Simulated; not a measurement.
# S2Ni2O2, PBE: a self-consistent calculation at fixed positions

Program: an electronic-structure code (development build), plane waves with its own PAW datasets. The cell is a known structure type with other elements put in, then strained and with its atoms displaced. It was generated, and needn't be a real material.

## Input

Lengths are in Å, energies in eV and positions fractional. Keys for the starting density, mixing and convergence are left out.

```yaml
crystal:
  lattice:
    - [3.445131, -0.025476, -0.016636]
    - [-0.025476, 3.322777, -0.039652]
    - [-0.03042, -0.072507, 6.213061]
  atoms:
    - { symbol: S, position: [0.246951, 0.246904, 0.167629] }
    - { symbol: S, position: [0.73255, 0.743792, 0.823601] }
    - { symbol: Ni, position: [0.256574, 0.260907, 0.637903] }
    - { symbol: Ni, position: [0.753009, 0.732302, 0.368721] }
    - { symbol: O, position: [0.748971, 0.241107, 0.005856] }
    - { symbol: O, position: [0.243856, 0.73662, 0.004097] }
kpoints:
  mp_grid: { grid: [5, 5, 3], shift: [0.0, 0.0, 0.0] }
magnetization:
  spin_polarized: true
scf:
  occupations: { method: fermi_dirac }
hamiltonian:
  pseudopotentials: { kind: paw }
  xc: pbe
basis:
  ecutwfc: 420
```

## Result

- Free energy: -14607.6974 eV per cell, -2434.6162 eV per atom (its zero depends on the PAW datasets)
- Energy extrapolated to zero smearing: -14607.6296 eV per cell
- Valence electrons: 60
- k-points at the start of the run: 38
- Spin: collinear, with every site's spin moment under 0.01 μB

Electrons near each atom are the smooth valence density's integral over a sphere (radii in Å: S 1.32, Ni 1.38, O 0.95). The spheres may overlap, only waves up to 11 Å⁻¹ are summed, and the values aren't ionic charges.

| Atom | Electrons |
|---|---|
| S 1 | 5.47 |
| S 2 | 5.36 |
| Ni 3 | 17.17 |
| Ni 4 | 17.15 |
| O 5 | 5.64 |
| O 6 | 5.65 |

Long-wave Fourier components of the smooth valence density, as its integral over the cell times exp(-iG·r), in electrons:

| h k l | d, Å | Re | Im |
|---|---|---|---|
| 0 0 1 | 6.212 | -6.59 | 0.26 |
| 1 0 0 | 3.445 | -0.46 | 0.03 |
| 0 1 0 | 3.322 | -2.76 | -0.03 |
| 0 0 2 | 3.106 | 2.52 | -0.54 |
| 1 0 -1 | 3.025 | -15.8 | 0.38 |
| 1 0 1 | 3.000 | 16.3 | -1.45 |
| 0 1 -1 | 2.959 | -14.3 | -0.76 |
| 0 1 1 | 2.901 | 17.2 | -0.22 |
| 1 -1 0 | 2.410 | 19.6 | -0.81 |
| 1 1 0 | 2.373 | -19.3 | 0.62 |
| 1 0 -2 | 2.318 | 25.6 | 0.28 |
| 0 1 -2 | 2.296 | 25.4 | 1.45 |
| 1 0 2 | 2.295 | -24.9 | 1.45 |
| 1 -1 1 | 2.254 | -22.3 | 1.79 |

This state isn't known to be the ground state.
